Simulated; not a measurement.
# AuCu3, a composed functional: a self-consistent calculation at fixed positions

Program: an electronic-structure code (development build), plane waves with its own PAW datasets. The cell matches entry 5910053 of the Crystallography Open Database, at 1.034 times its volume per atom.

## Input

Lengths are in Å, energies in eV and positions fractional. Keys for the starting density, mixing and convergence are left out.

```yaml
crystal:
  lattice:
    - [3.79005883, 0.0, 0.0]
    - [0.0, 3.79005883, 0.0]
    - [0.0, 0.0, 3.79005883]
  atoms:
    - { symbol: Au, position: [0.0, 0.0, 0.0] }
    - { symbol: Cu, position: [0.0, 0.5, 0.5], spin: 1.0 }
    - { symbol: Cu, position: [0.5, 0.0, 0.5], spin: 1.0 }
    - { symbol: Cu, position: [0.5, 0.5, 0.0], spin: 1.0 }
kpoints:
  mp_grid: { grid: [3, 3, 3], shift: [0, 0, 0] }
magnetization:
  spin_polarized: true
scf:
  occupations: { method: fermi_dirac }
hamiltonian:
  pseudopotentials: { kind: paw }
  xc: { exchange: pbesol, correlation: pbesol, exx: { coeff: 0.106 } }
basis:
  ecutwfc: 420
```

## Result

The hybrid ran on the mesh above. Its free energy and density were then corrected to a 5×5×5 mesh, by adding the change that a PBEsol run showed between the two meshes.

- Free energy: -32802.1655 eV per cell, -8200.5414 eV per atom (its zero depends on the PAW datasets)
- Valence electrons: 76
- k-points at the start of the run: 4
- Spin: collinear, with every site's spin moment under 0.01 μB

Electrons near each atom are the smooth valence density's integral over a sphere (radii in Å: Au 1.40, Cu 1.40). The spheres may overlap, only waves up to 11 Å⁻¹ are summed, and the values aren't ionic charges.

| Atom | Electrons |
|---|---|
| Au 1 | 18.14 |
| Cu 2 | 18.74 |
| Cu 3 | 18.74 |
| Cu 4 | 18.74 |

Long-wave Fourier components of the smooth valence density, as its integral over the cell times exp(-iG·r), in electrons:

| h k l | d, Å | Re | Im |
|---|---|---|---|
| 0 0 1 | 3.790 | -2.07 | 0.00 |
| 0 1 0 | 3.790 | -2.07 | 0.00 |
| 1 0 0 | 3.790 | -2.07 | 0.00 |
| 0 1 1 | 2.680 | -3.33 | 0.00 |
| 0 1 -1 | 2.680 | -3.33 | 0.00 |
| 1 0 1 | 2.680 | -3.33 | 0.00 |
| 1 0 -1 | 2.680 | -3.33 | 0.00 |
| 1 1 0 | 2.680 | -3.33 | 0.00 |
| 1 -1 0 | 2.680 | -3.33 | 0.00 |
| 1 1 1 | 2.188 | 44.6 | 0.00 |
| 1 1 -1 | 2.188 | 44.6 | 0.00 |
| 1 -1 1 | 2.188 | 44.6 | 0.00 |
| 1 -1 -1 | 2.188 | 44.6 | 0.00 |
| 0 0 2 | 1.895 | 39.1 | 0.00 |

This state isn't known to be the ground state.
